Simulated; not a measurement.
# Na2Ta2Ge2O10, r2SCAN: a self-consistent calculation at fixed positions

Program: an electronic-structure code (development build), plane waves with its own PAW datasets. The cell is a known structure type with other elements put in, at an estimated volume, with no exact symmetry. It was generated, and needn't be a real material.

## Input

Lengths are in Å, energies in eV and positions fractional. Keys for the starting density, mixing and convergence are left out.

```yaml
crystal:
  lattice:
    - [3.52599923, 4.71871334, -0.00533295]
    - [3.55222465, -4.73883543, 0.08591645]
    - [3.14118828, 0.05959891, -6.96592611]
  atoms:
    - { symbol: Na, position: [0.316134, 0.665355, 0.251352] }
    - { symbol: Na, position: [0.678223, 0.32652, 0.74562] }
    - { symbol: Ta, position: [0.995359, 0.006128, 0.004767] }
    - { symbol: Ta, position: [0.014996, 0.996298, 0.500587] }
    - { symbol: Ge, position: [0.318855, 0.679982, 0.749809] }
    - { symbol: Ge, position: [0.685839, 0.327795, 0.240775] }
    - { symbol: O, position: [0.065627, 0.93574, 0.243772] }
    - { symbol: O, position: [0.936435, 0.063984, 0.748607] }
    - { symbol: O, position: [0.638438, 0.762312, 0.589412] }
    - { symbol: O, position: [0.238424, 0.365459, 0.919687] }
    - { symbol: O, position: [0.369766, 0.253013, 0.409937] }
    - { symbol: O, position: [0.7534, 0.63499, 0.090756] }
    - { symbol: O, position: [0.299511, 0.888934, 0.894764] }
    - { symbol: O, position: [0.101349, 0.696211, 0.61875] }
    - { symbol: O, position: [0.693969, 0.113492, 0.11213] }
    - { symbol: O, position: [0.899226, 0.304281, 0.384883] }
kpoints:
  mp_grid: { grid: [4, 4, 3], shift: [0.0, 0.5, 0.5] }
magnetization:
  spin_polarized: false
scf:
  occupations: { method: fermi_dirac, width: 0.0363 }
  lower_state_search: "off"
hamiltonian:
  pseudopotentials: { kind: paw }
  xc: r2scan
basis:
  ecutwfc: 500
```

## Result

- Free energy: -37169.3004 eV per cell, -2323.0813 eV per atom (its zero depends on the PAW datasets)
- Energy extrapolated to zero smearing: -37169.3004 eV per cell
- Valence electrons: 132
- k-points at the start of the run: 24
- Spin: not polarised

Electrons near each atom are the smooth valence density's integral over a sphere (radii in Å: Na 1.40, Ta 1.40, Ge 1.40, O 0.95). The spheres may overlap, only waves up to 11 Å⁻¹ are summed, and the values aren't ionic charges.

| Atom | Electrons |
|---|---|
| Na 1 | 8.19 |
| Na 2 | 8.18 |
| Ta 3 | 11.28 |
| Ta 4 | 11.23 |
| Ge 5 | 14.01 |
| Ge 6 | 14.21 |
| O 7 | 5.78 |
| O 8 | 5.75 |
| O 9 | 5.72 |
| O 10 | 5.71 |
| O 11 | 5.73 |
| O 12 | 5.74 |
| O 13 | 5.69 |
| O 14 | 5.73 |
| O 15 | 5.75 |
| O 16 | 5.67 |

Long-wave Fourier components of the smooth valence density, as its integral over the cell times exp(-iG·r), in electrons:

| h k l | d, Å | Re | Im |
|---|---|---|---|
| 0 0 1 | 7.000 | 1.13 | -0.72 |
| 0 1 0 | 5.381 | 9.39 | -0.16 |
| 1 0 0 | 5.316 | 12.0 | -0.52 |
| 1 0 1 | 5.161 | 12.4 | 0.64 |
| 0 1 1 | 5.139 | -13.4 | 0.11 |
| 1 -1 0 | 4.728 | -0.44 | -0.42 |
| 1 -1 1 | 3.954 | -13.0 | 0.11 |
| 1 -1 -1 | 3.883 | 11.7 | 1.35 |
| 0 1 -1 | 3.726 | 16.7 | -1.72 |
| 1 0 -1 | 3.675 | -15.6 | 0.95 |
| 1 1 1 | 3.531 | 0.69 | -0.25 |
| 1 0 2 | 3.524 | 37.3 | -1.21 |
| 0 0 2 | 3.500 | -17.7 | -2.83 |
| 0 1 2 | 3.492 | 36.6 | -1.08 |

This state isn't known to be the ground state.
